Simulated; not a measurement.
# Tl2Ho2, PBE: a self-consistent calculation at fixed positions

Program: an electronic-structure code (development build), plane waves with its own PAW datasets. The cell is strained, with displaced atoms. It was generated, and needn't be a real material.

## Input

Lengths are in Å, energies in eV and positions fractional. Keys for the starting density, mixing and convergence are left out.

```yaml
crystal:
  lattice:
    - [7.507177, 0.059095, -0.099824]
    - [0.029548, 3.745877, 0.069415]
    - [-0.049912, 0.069415, 3.717234]
  atoms:
    - { symbol: Tl, position: [0.252553, 0.505289, 0.521932] }
    - { symbol: Tl, position: [0.756408, 0.523152, 0.489843] }
    - { symbol: Ho, position: [0.994094, 0.003931, 0.995331] }
    - { symbol: Ho, position: [0.489468, 0.007624, 0.015033] }
kpoints:
  mp_grid: { grid: [3, 5, 5], shift: [0.5, 0.5, 0.0] }
magnetization:
  spin_polarized: false
scf:
  occupations: { method: fermi_dirac }
  lower_state_search: "off"
hamiltonian:
  pseudopotentials: { kind: paw }
  xc: pbe
basis:
  ecutwfc: 420
```

## Result

- Free energy: -45523.9724 eV per cell, -11380.9931 eV per atom (its zero depends on the PAW datasets)
- Energy extrapolated to zero smearing: -45523.2898 eV per cell
- Valence electrons: 68
- k-points at the start of the run: 38
- Spin: not polarised

Electrons near each atom are the smooth valence density's integral over a sphere (radii in Å: Tl 1.40, Ho 1.40). The spheres may overlap, only waves up to 11 Å⁻¹ are summed, and the values aren't ionic charges.

| Atom | Electrons |
|---|---|
| Tl 1 | 11.45 |
| Tl 2 | 11.44 |
| Ho 3 | 18.97 |
| Ho 4 | 18.97 |

Long-wave Fourier components of the smooth valence density, as its integral over the cell times exp(-iG·r), in electrons:

| h k l | d, Å | Re | Im |
|---|---|---|---|
| 1 0 0 | 7.504 | 0.31 | -0.57 |
| 2 0 0 | 3.752 | 13.8 | 4.17 |
| 0 1 0 | 3.744 | 14.0 | 0.40 |
| 0 0 1 | 3.714 | 13.9 | -0.38 |
| 1 1 0 | 3.372 | -1.06 | 0.04 |
| 1 0 -1 | 3.365 | -1.57 | -2.25 |
| 1 -1 0 | 3.328 | 0.75 | -0.72 |
| 1 0 1 | 3.293 | 1.33 | 1.28 |
| 0 1 1 | 2.688 | 37.0 | -3.25 |
| 2 0 -1 | 2.676 | 36.6 | 3.14 |
| 2 1 0 | 2.672 | 36.7 | -0.06 |
| 2 -1 0 | 2.628 | 36.1 | 3.82 |
| 2 0 1 | 2.605 | 35.9 | 0.65 |
| 0 1 -1 | 2.589 | 35.7 | -0.68 |

This state isn't known to be the ground state.
